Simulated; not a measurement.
# Sm2As2, PBE +U: a self-consistent calculation at fixed positions

Program: an electronic-structure code (development build), plane waves with its own PAW datasets. The cell is a known structure type with other elements put in, at an estimated volume. It was generated, and needn't be a real material.

## Input

Lengths are in Å, energies in eV and positions fractional. Keys for the starting density, mixing and convergence are left out.

```yaml
crystal:
  lattice:
    - [2.96907884, 2.96907884, 0.0]
    - [-2.96907884, 2.96907884, 0.0]
    - [0.0, 0.0, 5.93815768]
  symmetry: { detect: false, time_reversal: true }
  atoms:
    - { symbol: Sm, position: [0.0, 0.0, 0.0], spin: 5.0 }
    - { symbol: Sm, position: [0.5, 0.5, 0.5], spin: -5.0 }
    - { symbol: As, position: [0.0, 0.0, 0.5] }
    - { symbol: As, position: [0.5, 0.5, 0.0] }
kpoints:
  mp_grid: { grid: [4, 4, 3], shift: [0.5, 0.5, 0.5] }
magnetization:
  spin_polarized: true
scf:
  occupations: { method: fermi_dirac }
hamiltonian:
  pseudopotentials: { kind: paw }
  xc: pbe
  hubbard:
    projectors: all-electron-ortho-atomic
    sites: [{ species: Sm, l: f, u_eff: 6.86 }]
basis:
  ecutwfc: 420
```

## Result

- Free energy: -26204.4061 eV per cell, -6551.1015 eV per atom (its zero depends on the PAW datasets)
- Energy extrapolated to zero smearing: -26204.4014 eV per cell
- Valence electrons: 62
- k-points at the start of the run: 24
- Spin: collinear
- Total spin moment of the cell: about 0.0 μB

Electrons near each atom are the smooth valence density's integral over a sphere (radii in Å: Sm 1.40, As 1.40). The spheres may overlap, only waves up to 11 Å⁻¹ are summed, and the values aren't ionic charges. The spin moments are the program's own, from other spheres that don't overlap.

| Atom | Electrons | Spin moment, μB |
|---|---|---|
| Sm 1 | 13.56 | 5.05 |
| Sm 2 | 13.56 | -5.05 |
| As 3 | 14.24 | 0.03 |
| As 4 | 14.24 | -0.03 |

Long-wave Fourier components of the smooth valence density, as its integral over the cell times exp(-iG·r), in electrons:

| h k l | d, Å | Re | Im |
|---|---|---|---|
| 0 1 1 | 3.428 | -2.74 | 0.00 |
| 0 1 -1 | 3.428 | -2.74 | 0.00 |
| 1 0 1 | 3.428 | -2.74 | 0.00 |
| 1 0 -1 | 3.428 | -2.74 | 0.00 |
| 1 -1 0 | 2.969 | 37.0 | 0.00 |
| 0 0 2 | 2.969 | 37.0 | 0.00 |
| 1 1 0 | 2.969 | 37.0 | 0.00 |
| 1 -1 2 | 2.099 | 25.8 | 0.00 |
| 1 -1 -2 | 2.099 | 25.8 | 0.00 |
| 2 0 0 | 2.099 | 25.8 | 0.00 |
| 0 2 0 | 2.099 | 25.8 | 0.00 |
| 1 1 2 | 2.099 | 25.8 | 0.00 |
| 1 1 -2 | 2.099 | 25.8 | 0.00 |
| 1 -2 1 | 1.790 | -4.39 | 0.00 |

This state isn't known to be the ground state. An open f shell has many self-consistent states, and a run often ends in a higher one.
